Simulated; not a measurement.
# O2NaCr, HSE06: a self-consistent calculation at fixed positions

Program: an electronic-structure code (development build), plane waves with its own PAW datasets. The cell is a known structure type with other elements put in, at an estimated volume. It was generated, and needn't be a real material.

## Input

Lengths are in Å, energies in eV and positions fractional. Keys for the starting density, mixing and convergence are left out.

```yaml
crystal:
  lattice:
    - [2.74036968, 0.0, 0.0]
    - [1.36982613, 5.23155254, 0.0]
    - [1.3687089, -0.03347675, 3.16802834]
  atoms:
    - { symbol: O, position: [0.425, 0.23, 0.92], spin: 0.0 }
    - { symbol: O, position: [0.575, 0.77, 0.08], spin: 0.0 }
    - { symbol: Na, position: [0.0, 0.5, 0.5], spin: 0.0 }
    - { symbol: Cr, position: [0.0, 0.0, 0.0], spin: 3.0 }
kpoints:
  mp_grid: { grid: [3, 1, 2], shift: [0, 0, 0] }
magnetization:
  spin_polarized: true
scf:
  occupations: { method: methfessel_paxton, width: 0.0398 }
hamiltonian:
  pseudopotentials: { kind: paw }
  xc: hse06
basis:
  ecutwfc: 420
```

## Result

The hybrid ran on the mesh above. Its free energy and density were then corrected to a 7×4×6 mesh, by adding the change that a PBE run showed between the two meshes.

- Free energy: -5999.2262 eV per cell, -1499.8065 eV per atom (its zero depends on the PAW datasets)
- Valence electrons: 35
- k-points at the start of the run: 4
- Spin: collinear
- Total spin moment of the cell: about 3.1 μB

Electrons near each atom are the smooth valence density's integral over a sphere (radii in Å: O 0.95, Na 1.40, Cr 1.40). The spheres may overlap, only waves up to 11 Å⁻¹ are summed, and the values aren't ionic charges. The spin moments are the program's own, from other spheres that don't overlap.

| Atom | Electrons | Spin moment, μB |
|---|---|---|
| O 1 | 5.82 | 0.00 |
| O 2 | 5.82 | 0.00 |
| Na 3 | 8.51 | 0.00 |
| Cr 4 | 14.63 | 2.23 |

Long-wave Fourier components of the smooth valence density, as its integral over the cell times exp(-iG·r), in electrons:

| h k l | d, Å | Re | Im |
|---|---|---|---|
| 0 1 0 | 5.231 | 5.30 | 0.00 |
| 0 0 1 | 3.168 | 11.1 | 0.00 |
| 0 1 -1 | 2.723 | 11.9 | 0.00 |
| 0 1 1 | 2.697 | 20.0 | 0.00 |
| 0 2 0 | 2.616 | 6.75 | 0.00 |
| 1 1 0 | 2.448 | -2.45 | 0.00 |
| 1 0 1 | 2.447 | -2.46 | 0.00 |
| 1 0 0 | 2.444 | 7.17 | 0.00 |
| 1 1 1 | 2.443 | 7.17 | 0.00 |
| 1 2 0 | 2.044 | 17.0 | 0.00 |
| 1 -1 1 | 2.044 | 16.9 | 0.00 |
| 1 -1 0 | 2.036 | 3.39 | 0.00 |
| 1 2 1 | 2.036 | 3.42 | 0.00 |
| 0 2 -1 | 2.027 | -4.58 | 0.00 |

This state isn't known to be the ground state. A hybrid can settle in a wrong state on a partly filled d or f shell, so these values are doubtful.
